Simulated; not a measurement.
# Sr2GaHfAs6, HSE06: a self-consistent calculation at fixed positions

Program: an electronic-structure code (development build), plane waves with its own PAW datasets. The cell is a known structure type with other elements put in, at an estimated volume. It was generated, and needn't be a real material.

## Input

Lengths are in Å, energies in eV and positions fractional. Keys for the starting density, mixing and convergence are left out.

```yaml
crystal:
  lattice:
    - [0.0, 6.652502, 0.0]
    - [6.652502, 0.0, 0.0]
    - [3.326251, 3.326251, -4.710051]
  atoms:
    - { symbol: Sr, position: [0.75, 0.25, 0.5] }
    - { symbol: Sr, position: [0.25, 0.75, 0.5] }
    - { symbol: Ga, position: [0.0, 0.0, 0.0] }
    - { symbol: Hf, position: [0.5, 0.5, 0.0] }
    - { symbol: As, position: [0.2499, 0.2499, 0.5002] }
    - { symbol: As, position: [0.7501, 0.7501, 0.4998] }
    - { symbol: As, position: [0.2327, 0.2671, 0.0] }
    - { symbol: As, position: [0.2671, 0.7673, 0.0] }
    - { symbol: As, position: [0.7673, 0.7329, 0.0] }
    - { symbol: As, position: [0.7329, 0.2327, 0.0] }
kpoints:
  mp_grid: { grid: [2, 2, 2], shift: [0, 0, 0] }
magnetization:
  spin_polarized: false
scf:
  occupations: { method: fermi_dirac, width: 0.0312 }
hamiltonian:
  pseudopotentials: { kind: paw }
  xc: hse06
basis:
  ecutwfc: 420
```

## Result

The hybrid ran on the mesh above. Its free energy and density were then corrected to a 4×4×4 mesh, by adding the change that a PBE run showed between the two meshes.

- Free energy: -55742.0172 eV per cell, -5574.2017 eV per atom (its zero depends on the PAW datasets)
- Valence electrons: 149
- k-points at the start of the run: 4
- Spin: not polarised

Electrons near each atom are the smooth valence density's integral over a sphere (radii in Å: Sr 1.40, Ga 1.40, Hf 1.40, As 1.40). The spheres may overlap, only waves up to 11 Å⁻¹ are summed, and the values aren't ionic charges.

| Atom | Electrons |
|---|---|
| Sr 1 | 8.02 |
| Sr 2 | 8.02 |
| Ga 3 | 12.75 |
| Hf 4 | 24.98 |
| As 5 | 14.25 |
| As 6 | 14.25 |
| As 7 | 14.26 |
| As 8 | 14.26 |
| As 9 | 14.26 |
| As 10 | 14.26 |

Long-wave Fourier components of the smooth valence density, as its integral over the cell times exp(-iG·r), in electrons:

| h k l | d, Å | Re | Im |
|---|---|---|---|
| 0 1 0 | 5.434 | -11.2 | 0.00 |
| 0 1 1 | 5.434 | -11.2 | 0.00 |
| 1 0 0 | 5.434 | -11.2 | 0.00 |
| 1 0 1 | 5.434 | -11.2 | 0.00 |
| 0 0 1 | 4.710 | 44.0 | 0.00 |
| 1 1 1 | 4.704 | 43.4 | 0.00 |
| 1 -1 0 | 4.704 | 43.4 | 0.00 |
| 1 1 0 | 3.328 | 16.5 | 0.00 |
| 1 1 2 | 3.328 | 16.5 | 0.00 |
| 1 -1 1 | 3.328 | 16.5 | 0.00 |
| 1 -1 -1 | 3.328 | 16.5 | 0.00 |
| 0 2 1 | 3.326 | 17.9 | 0.00 |
| 2 0 1 | 3.326 | 17.9 | 0.00 |
| 0 1 2 | 2.840 | -7.96 | 0.00 |

This state isn't known to be the ground state.
